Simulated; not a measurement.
# Pb2B2H8, PBEsol: a self-consistent calculation at fixed positions

Program: an electronic-structure code (development build), plane waves with its own PAW datasets. The cell is a known structure type with other elements put in, at an estimated volume. It was generated, and needn't be a real material.

## Input

Lengths are in Å, energies in eV and positions fractional. Keys for the starting density, mixing and convergence are left out.

```yaml
crystal:
  lattice:
    - [5.342051, 0.0, 0.0]
    - [0.0, 5.342051, 0.0]
    - [0.0, 0.0, 3.891942]
  atoms:
    - { symbol: Pb, position: [0.25, 0.25, 0.3463] }
    - { symbol: Pb, position: [0.75, 0.75, 0.6537] }
    - { symbol: B, position: [0.25, 0.75, 0.0] }
    - { symbol: B, position: [0.75, 0.25, 0.0] }
    - { symbol: H, position: [0.4266, 0.75, 0.1742] }
    - { symbol: H, position: [0.75, 0.4266, 0.1742] }
    - { symbol: H, position: [0.0734, 0.75, 0.1742] }
    - { symbol: H, position: [0.75, 0.0734, 0.1742] }
    - { symbol: H, position: [0.9266, 0.25, 0.8258] }
    - { symbol: H, position: [0.25, 0.5734, 0.8258] }
    - { symbol: H, position: [0.5734, 0.25, 0.8258] }
    - { symbol: H, position: [0.25, 0.9266, 0.8258] }
kpoints:
  mp_grid: { grid: [4, 4, 5], shift: [0.5, 0.5, 0.5] }
magnetization:
  spin_polarized: false
scf:
  occupations: { method: fermi_dirac }
  lower_state_search: "off"
hamiltonian:
  pseudopotentials: { kind: paw }
  xc: pbesol
basis:
  ecutwfc: 420
```

## Result

- Free energy: -23937.6364 eV per cell, -1994.8030 eV per atom (its zero depends on the PAW datasets)
- Energy extrapolated to zero smearing: -23937.5912 eV per cell
- Valence electrons: 42
- k-points at the start of the run: 9
- Spin: not polarised

Electrons near each atom are the smooth valence density's integral over a sphere (radii in Å: Pb 1.40, B 1.15, H 0.66). The spheres may overlap, only waves up to 11 Å⁻¹ are summed, and the values aren't ionic charges.

| Atom | Electrons |
|---|---|
| Pb 1 | 11.85 |
| Pb 2 | 11.85 |
| B 3 | 3.83 |
| B 4 | 3.83 |
| H 5 | 0.80 |
| H 6 | 0.80 |
| H 7 | 0.80 |
| H 8 | 0.80 |
| H 9 | 0.80 |
| H 10 | 0.80 |
| H 11 | 0.80 |
| H 12 | 0.80 |

Long-wave Fourier components of the smooth valence density, as its integral over the cell times exp(-iG·r), in electrons:

| h k l | d, Å | Re | Im |
|---|---|---|---|
| 0 0 1 | 3.892 | -3.66 | 0.00 |
| 1 1 0 | 3.777 | -11.5 | 0.00 |
| 1 -1 0 | 3.777 | 11.5 | 0.00 |
| 0 1 1 | 3.146 | -11.4 | 0.00 |
| 0 1 -1 | 3.146 | 11.4 | 0.00 |
| 1 0 1 | 3.146 | -11.4 | 0.00 |
| 1 0 -1 | 3.146 | 11.4 | 0.00 |
| 1 1 1 | 2.711 | 11.1 | 0.00 |
| 1 1 -1 | 2.711 | 11.1 | 0.00 |
| 1 -1 1 | 2.711 | -11.1 | 0.00 |
| 1 -1 -1 | 2.711 | -11.1 | 0.00 |
| 0 2 0 | 2.671 | -16.5 | 0.00 |
| 2 0 0 | 2.671 | -16.5 | 0.00 |
| 0 2 1 | 2.202 | 3.90 | 0.00 |

This state isn't known to be the ground state.
